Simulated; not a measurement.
# Ge3O6, r2SCAN: a self-consistent calculation at fixed positions

Program: an electronic-structure code (development build), plane waves with its own PAW datasets. The cell is a slab in vacuum. It was generated, and needn't be a real material.

## Input

Lengths are in Å, energies in eV and positions fractional. Keys for the starting density, mixing and convergence are left out.

```yaml
crystal:
  lattice:
    - [5.094736, 0.0, 0.0]
    - [0.257994, -5.665234, 0.0]
    - [0.0, 0.0, 20.38339534]
  atoms:
    - { symbol: Ge, position: [0.62741, 0.32791, 0.46611026] }
    - { symbol: Ge, position: [0.115927, 0.664938, 0.44789364] }
    - { symbol: Ge, position: [0.974951, 0.984084, 0.563693] }
    - { symbol: O, position: [0.768757, 0.217498, 0.54034599] }
    - { symbol: O, position: [0.803757, 0.578477, 0.43262588] }
    - { symbol: O, position: [0.169964, 0.89538, 0.49686903] }
    - { symbol: O, position: [0.772182, 0.743578, 0.58299391] }
    - { symbol: O, position: [0.3069, 0.408466, 0.48140087] }
    - { symbol: O, position: [0.65196, 0.072576, 0.41700609] }
kpoints:
  mp_grid: { grid: [4, 3, 1], shift: [0.0, 0.5, 0.0] }
magnetization:
  spin_polarized: false
scf:
  occupations: { method: fermi_dirac }
  lower_state_search: "off"
hamiltonian:
  pseudopotentials: { kind: paw }
  xc: r2scan
efield:
  axis: 3
  dipole_correction: true
  amplitude: -0.131
basis:
  ecutwfc: 500
```

## Result

- Free energy: -16311.4747 eV per cell, -1812.3861 eV per atom (its zero depends on the PAW datasets)
- Energy extrapolated to zero smearing: -16311.3947 eV per cell
- Valence electrons: 78
- k-points at the start of the run: 7
- Spin: not polarised

Electrons near each atom are the smooth valence density's integral over a sphere (radii in Å: Ge 1.40, O 0.95). The spheres may overlap, only waves up to 11 Å⁻¹ are summed, and the values aren't ionic charges.

| Atom | Electrons |
|---|---|
| Ge 1 | 14.72 |
| Ge 2 | 14.28 |
| Ge 3 | 14.21 |
| O 4 | 5.83 |
| O 5 | 5.78 |
| O 6 | 5.87 |
| O 7 | 5.49 |
| O 8 | 5.78 |
| O 9 | 5.55 |

Long-wave Fourier components of the smooth valence density, as its integral over the cell times exp(-iG·r), in electrons:

| h k l | d, Å | Re | Im |
|---|---|---|---|
| 0 0 1 | 20.383 | -72.8 | -3.71 |
| 0 0 2 | 10.192 | 58.5 | 7.12 |
| 0 0 3 | 6.795 | -38.5 | -9.96 |
| 0 1 0 | 5.665 | 1.06 | 1.60 |
| 0 1 1 | 5.458 | -1.76 | 6.96 |
| 0 1 -1 | 5.458 | 1.06 | -8.43 |
| 0 0 4 | 5.096 | 17.5 | 12.1 |
| 1 0 0 | 5.090 | 12.8 | 13.5 |
| 0 1 2 | 4.952 | 0.55 | -16.0 |
| 0 1 -2 | 4.952 | -3.56 | 12.8 |
| 1 0 1 | 4.938 | -13.5 | -6.52 |
| 1 0 -1 | 4.938 | -9.84 | -16.4 |
| 1 0 2 | 4.553 | 12.0 | -2.75 |
| 1 0 -2 | 4.553 | 5.15 | 14.8 |

This state isn't known to be the ground state.
